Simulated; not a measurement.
# SrGaHSi, a composed functional: a self-consistent calculation at fixed positions

Program: an electronic-structure code (development build), plane waves with its own PAW datasets. The cell is disordered. It was generated, and needn't be a real material.

## Input

Lengths are in Å, energies in eV and positions fractional. Keys for the starting density, mixing and convergence are left out.

```yaml
crystal:
  lattice:
    - [3.501898, -0.522251, -0.809241]
    - [0.694775, 5.149246, -0.280907]
    - [0.259889, 0.018473, 4.299693]
  atoms:
    - { symbol: Sr, position: [0.242403, 0.259009, 0.254115] }
    - { symbol: Ga, position: [0.663837, 0.561565, 0.827508] }
    - { symbol: H, position: [0.636331, 0.019898, 0.684413] }
    - { symbol: Si, position: [0.137932, 0.870369, 0.711305] }
kpoints:
  mp_grid: { grid: [5, 4, 4], shift: [0.0, 0.5, 0.0] }
magnetization:
  spin_polarized: false
scf:
  occupations: { method: cold, width: 0.1619 }
  lower_state_search: "off"
hamiltonian:
  pseudopotentials: { kind: paw }
  xc: { exchange: rpw86, correlation: none }
basis:
  ecutwfc: 420
```

## Result

- Free energy: -7949.6005 eV per cell, -1987.4001 eV per atom (its zero depends on the PAW datasets)
- Energy extrapolated to zero smearing: -7949.6007 eV per cell
- Valence electrons: 28
- k-points at the start of the run: 40
- Spin: not polarised

Electrons near each atom are the smooth valence density's integral over a sphere (radii in Å: Sr 1.40, Ga 1.40, H 0.66, Si 1.40). The spheres may overlap, only waves up to 11 Å⁻¹ are summed, and the values aren't ionic charges.

| Atom | Electrons |
|---|---|
| Sr 1 | 8.15 |
| Ga 2 | 12.08 |
| H 3 | 0.62 |
| Si 4 | 3.31 |

Long-wave Fourier components of the smooth valence density, as its integral over the cell times exp(-iG·r), in electrons:

| h k l | d, Å | Re | Im |
|---|---|---|---|
| 0 1 0 | 5.199 | -8.16 | -1.16 |
| 0 0 1 | 4.245 | 3.97 | 5.86 |
| 1 0 0 | 3.582 | -4.23 | 2.19 |
| 0 1 -1 | 3.359 | 4.48 | 7.51 |
| 0 1 1 | 3.222 | -13.5 | -4.33 |
| 1 0 -1 | 2.992 | 8.95 | 7.88 |
| 1 -1 0 | 2.962 | 11.1 | -5.71 |
| 1 1 0 | 2.938 | -2.35 | -8.34 |
| 1 1 -1 | 2.619 | -6.13 | -9.51 |
| 0 2 0 | 2.599 | 2.75 | -4.89 |
| 1 -1 -1 | 2.568 | -1.83 | -4.00 |
| 1 0 1 | 2.539 | -11.8 | -0.58 |
| 1 -1 1 | 2.310 | 7.37 | -0.49 |
| 0 2 -1 | 2.260 | -2.59 | -10.6 |

This state isn't known to be the ground state.
